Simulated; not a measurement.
# Sc2Al6O2C2Fe4, PBE: a self-consistent calculation at fixed positions

Program: an electronic-structure code (development build), plane waves with its own PAW datasets. The cell is a stack of two films. It was generated, and needn't be a real material.

## Input

Lengths are in Å, energies in eV and positions fractional. Keys for the starting density, mixing and convergence are left out.

```yaml
crystal:
  lattice:
    - [3.157432, 0.033626, 0.025074]
    - [0.865365, 2.886981, -0.023759]
    - [0.179729, -0.234368, 21.511663]
  atoms:
    - { symbol: Sc, position: [0.756055, 0.854671, 0.145271] }
    - { symbol: Sc, position: [0.065928, 0.186682, 0.381421] }
    - { symbol: Al, position: [0.396779, 0.517604, 0.248685] }
    - { symbol: Al, position: [0.059242, 0.192153, 0.04491] }
    - { symbol: O, position: [0.738372, 0.865824, 0.428916] }
    - { symbol: O, position: [0.410714, 0.513704, 0.337214] }
    - { symbol: C, position: [0.358875, 0.521612, 0.075709] }
    - { symbol: C, position: [0.05122, 0.191983, 0.214857] }
    - { symbol: Fe, position: [0.528422, 0.3758, 0.516098] }
    - { symbol: Fe, position: [0.570269, 0.363502, 0.639496] }
    - { symbol: Fe, position: [0.516729, 0.37955, 0.763863] }
    - { symbol: Fe, position: [0.532723, 0.34533, 0.892012] }
    - { symbol: Al, position: [0.038957, 0.890774, 0.573263] }
    - { symbol: Al, position: [0.045567, 0.876852, 0.704816] }
    - { symbol: Al, position: [0.015265, 0.880863, 0.82855] }
    - { symbol: Al, position: [0.032006, 0.86614, 0.956283] }
kpoints:
  mp_grid: { grid: [6, 6, 1], shift: [0.0, 0.5, 0.5] }
magnetization:
  spin_polarized: false
scf:
  occupations: { method: fermi_dirac }
  lower_state_search: "off"
hamiltonian:
  pseudopotentials: { kind: paw }
  xc: pbe
basis:
  ecutwfc: 420
```

## Result

- Free energy: -27054.7885 eV per cell, -1690.9243 eV per atom (its zero depends on the PAW datasets)
- Energy extrapolated to zero smearing: -27054.5755 eV per cell
- Valence electrons: 124
- k-points at the start of the run: 18
- Spin: not polarised

Electrons near each atom are the smooth valence density's integral over a sphere (radii in Å: Sc 1.40, Al 1.40, O 0.95, C 1.06, Fe 1.40). The spheres may overlap, only waves up to 11 Å⁻¹ are summed, and the values aren't ionic charges.

| Atom | Electrons |
|---|---|
| Sc 1 | 9.93 |
| Sc 2 | 10.28 |
| Al 3 | 3.07 |
| Al 4 | 3.35 |
| O 5 | 5.69 |
| O 6 | 5.81 |
| C 7 | 3.99 |
| C 8 | 3.97 |
| Fe 9 | 15.66 |
| Fe 10 | 16.03 |
| Fe 11 | 16.15 |
| Fe 12 | 16.06 |
| Al 13 | 2.85 |
| Al 14 | 2.84 |
| Al 15 | 2.78 |
| Al 16 | 2.58 |

Long-wave Fourier components of the smooth valence density, as its integral over the cell times exp(-iG·r), in electrons:

| h k l | d, Å | Re | Im |
|---|---|---|---|
| 0 0 1 | 21.506 | -14.1 | 14.0 |
| 0 0 2 | 10.753 | -1.90 | 3.31 |
| 0 0 3 | 7.169 | -10.2 | -4.67 |
| 0 0 4 | 5.377 | -16.8 | 4.88 |
| 0 0 5 | 4.301 | -6.42 | 11.1 |
| 0 0 6 | 3.584 | -2.36 | -5.65 |
| 0 0 7 | 3.072 | -25.8 | -11.9 |
| 1 0 0 | 3.014 | -39.4 | 12.6 |
| 1 0 1 | 2.994 | 0.69 | -30.7 |
| 1 0 -1 | 2.976 | 11.2 | 25.9 |
| 1 0 2 | 2.919 | 7.18 | 3.60 |
| 1 0 -2 | 2.886 | -8.25 | 0.83 |
| 0 1 0 | 2.877 | -25.5 | -31.6 |
| 0 1 -1 | 2.860 | -14.2 | 27.8 |

This state isn't known to be the ground state.
